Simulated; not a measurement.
# NiC4H12, a composed functional: a self-consistent calculation at fixed positions

Program: an electronic-structure code (development build), plane waves with its own PAW datasets. The system is an isolated atom, molecule or cluster in a periodic box.

## Input

Lengths are in Å, energies in eV and positions fractional. Keys for the starting density, mixing and convergence are left out.

```yaml
crystal:
  lattice:
    - [16.406643, 0.0, 0.0]
    - [0.0, 16.3718, 0.0]
    - [0.0, 0.0, 15.840653]
  atoms:
    - { symbol: Ni, position: [0.487451788, 0.499909241, 0.497474648], spin: 2 }
    - { symbol: C, position: [0.595407084, 0.528437891, 0.463386545] }
    - { symbol: H, position: [0.604138541, 0.585714666, 0.486680034] }
    - { symbol: H, position: [0.640343816, 0.49078421, 0.484733872] }
    - { symbol: H, position: [0.586862914, 0.524804447, 0.388904105] }
    - { symbol: C, position: [0.495610786, 0.415506637, 0.571242602] }
    - { symbol: H, position: [0.541885038, 0.423139111, 0.627493223] }
    - { symbol: H, position: [0.441307601, 0.393045971, 0.595553573] }
    - { symbol: H, position: [0.522877945, 0.360421595, 0.534664914] }
    - { symbol: C, position: [0.418231843, 0.473940233, 0.411340303] }
    - { symbol: H, position: [0.418950838, 0.529591327, 0.372506777] }
    - { symbol: H, position: [0.448791599, 0.42480081, 0.38090883] }
    - { symbol: H, position: [0.359656184, 0.460213701, 0.438128019] }
    - { symbol: C, position: [0.442966166, 0.590850278, 0.560588765] }
    - { symbol: H, position: [0.490778463, 0.639578405, 0.56138111] }
    - { symbol: H, position: [0.387726859, 0.604369081, 0.533364467] }
    - { symbol: H, position: [0.43477456, 0.568547699, 0.622508505] }
kpoints:
  mp_grid: { grid: [1, 1, 1], shift: [0.0, 0.0, 0.0] }
magnetization:
  spin_polarized: true
scf:
  occupations: { method: fermi_dirac, width: 0.0105 }
hamiltonian:
  pseudopotentials: { kind: paw }
  xc: { exchange: r2scan, correlation: pbe }
basis:
  ecutwfc: 500
```

## Result

- Free energy: -7041.1921 eV per cell, -414.1878 eV per atom (its zero depends on the PAW datasets)
- Energy extrapolated to zero smearing: -7041.1921 eV per cell
- Valence electrons: 46
- k-points at the start of the run: 1
- Spin: collinear
- Total spin moment of the cell: about 2.0 μB

Electrons near each atom are the smooth valence density's integral over a sphere (radii in Å: Ni 1.38, C 1.06, H 0.66). The spheres may overlap, only waves up to 11 Å⁻¹ are summed, and the values aren't ionic charges. The spin moments are the program's own, from other spheres that don't overlap.

| Atom | Electrons | Spin moment, μB |
|---|---|---|
| Ni 1 | 18.54 | 0.87 |
| C 2 | 4.50 | 0.04 |
| H 3 | 0.98 | 0.00 |
| H 4 | 0.97 | 0.00 |
| H 5 | 0.76 | -0.01 |
| C 6 | 4.40 | 0.01 |
| H 7 | 0.78 | 0.01 |
| H 8 | 0.94 | 0.00 |
| H 9 | 0.80 | 0.01 |
| C 10 | 4.55 | 0.04 |
| H 11 | 0.86 | 0.00 |
| H 12 | 0.91 | 0.00 |
| H 13 | 0.89 | 0.00 |
| C 14 | 4.52 | 0.06 |
| H 15 | 0.84 | 0.00 |
| H 16 | 0.96 | 0.00 |
| H 17 | 0.92 | 0.00 |

Long-wave Fourier components of the smooth valence density, as its integral over the cell times exp(-iG·r), in electrons:

| h k l | d, Å | Re | Im |
|---|---|---|---|
| 1 0 0 | 16.407 | -42.2 | -3.35 |
| 0 1 0 | 16.372 | -42.4 | 0.25 |
| 0 0 1 | 15.841 | -42.2 | 0.11 |
| 1 1 0 | 11.589 | 38.9 | 2.97 |
| 1 -1 0 | 11.589 | 38.9 | 2.85 |
| 1 0 1 | 11.396 | 38.8 | 2.00 |
| 1 0 -1 | 11.396 | 38.7 | 3.36 |
| 0 1 1 | 11.384 | 38.9 | 0.23 |
| 0 1 -1 | 11.384 | 39.1 | -1.20 |
| 1 1 1 | 9.353 | -35.8 | -1.37 |
| 1 1 -1 | 9.353 | -36.0 | -2.90 |
| 1 -1 1 | 9.353 | -35.8 | -3.49 |
| 1 -1 -1 | 9.353 | -35.9 | -1.47 |
| 2 0 0 | 8.203 | 32.5 | 6.38 |

This state isn't known to be the ground state.
